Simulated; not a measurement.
# Eu6PdSi3, a composed functional: a self-consistent calculation at fixed positions

Program: an electronic-structure code (development build), plane waves with its own PAW datasets. The system is an isolated atom, molecule or cluster in a periodic box.

## Input

Lengths are in Å, energies in eV and positions fractional. Keys for the starting density, mixing and convergence are left out.

```yaml
crystal:
  lattice:
    - [14.792297, 0.0, 0.0]
    - [0.0, 14.792297, 0.0]
    - [0.0, 0.0, 14.792297]
  atoms:
    - { symbol: Eu, position: [0.36682095, 0.4230783, 0.36040848] }
    - { symbol: Eu, position: [0.36682095, 0.4230783, 0.63959152] }
    - { symbol: Eu, position: [0.500026641, 0.653797257, 0.36040848] }
    - { symbol: Eu, position: [0.633232333, 0.4230783, 0.36040848] }
    - { symbol: Pd, position: [0.5, 0.5, 0.5] }
    - { symbol: Si, position: [0.500026641, 0.343489488, 0.5] }
    - { symbol: Si, position: [0.63555544, 0.578232184, 0.5] }
    - { symbol: Si, position: [0.364497842, 0.578232184, 0.5] }
    - { symbol: Eu, position: [0.500026641, 0.653797257, 0.63959152] }
    - { symbol: Eu, position: [0.633232333, 0.4230783, 0.63959152] }
kpoints:
  mp_grid: { grid: [1, 1, 1], shift: [0.0, 0.0, 0.0] }
magnetization:
  spin_polarized: false
scf:
  occupations: { method: gaussian, width: 0.1278 }
  lower_state_search: standard
hamiltonian:
  pseudopotentials: { kind: paw }
  xc: { exchange: r2scan, correlation: pbesol }
basis:
  ecutwfc: 500
```

## Result

- Free energy: -61613.2059 eV per cell, -6161.3206 eV per atom (its zero depends on the PAW datasets)
- Energy extrapolated to zero smearing: -61613.0144 eV per cell
- Valence electrons: 132
- k-points at the start of the run: 1
- Spin: not polarised

Electrons near each atom are the smooth valence density's integral over a sphere (radii in Å: Eu 1.40, Pd 1.40, Si 1.40). The spheres may overlap, only waves up to 11 Å⁻¹ are summed, and the values aren't ionic charges.

| Atom | Electrons |
|---|---|
| Eu 1 | 14.69 |
| Eu 2 | 14.69 |
| Eu 3 | 14.69 |
| Eu 4 | 14.69 |
| Pd 5 | 17.78 |
| Si 6 | 3.29 |
| Si 7 | 3.29 |
| Si 8 | 3.29 |
| Eu 9 | 14.69 |
| Eu 10 | 14.69 |

Long-wave Fourier components of the smooth valence density, as its integral over the cell times exp(-iG·r), in electrons:

| h k l | d, Å | Re | Im |
|---|---|---|---|
| 0 0 1 | 14.792 | -92.9 | 0.00 |
| 0 1 0 | 14.792 | -104 | -2.83 |
| 1 0 0 | 14.792 | -104 | 0.02 |
| 0 1 1 | 10.460 | 73.8 | 1.65 |
| 0 1 -1 | 10.460 | 73.8 | 1.65 |
| 1 0 1 | 10.460 | 73.8 | -0.01 |
| 1 0 -1 | 10.460 | 73.8 | -0.01 |
| 1 1 0 | 10.460 | 80.1 | -5.16 |
| 1 -1 0 | 10.460 | 80.0 | 5.13 |
| 1 1 1 | 8.540 | -57.9 | 2.99 |
| 1 1 -1 | 8.540 | -57.9 | 2.99 |
| 1 -1 1 | 8.540 | -57.8 | -2.98 |
| 1 -1 -1 | 8.540 | -57.8 | -2.98 |
| 0 0 2 | 7.396 | 12.0 | 0.00 |

This state isn't known to be the ground state.
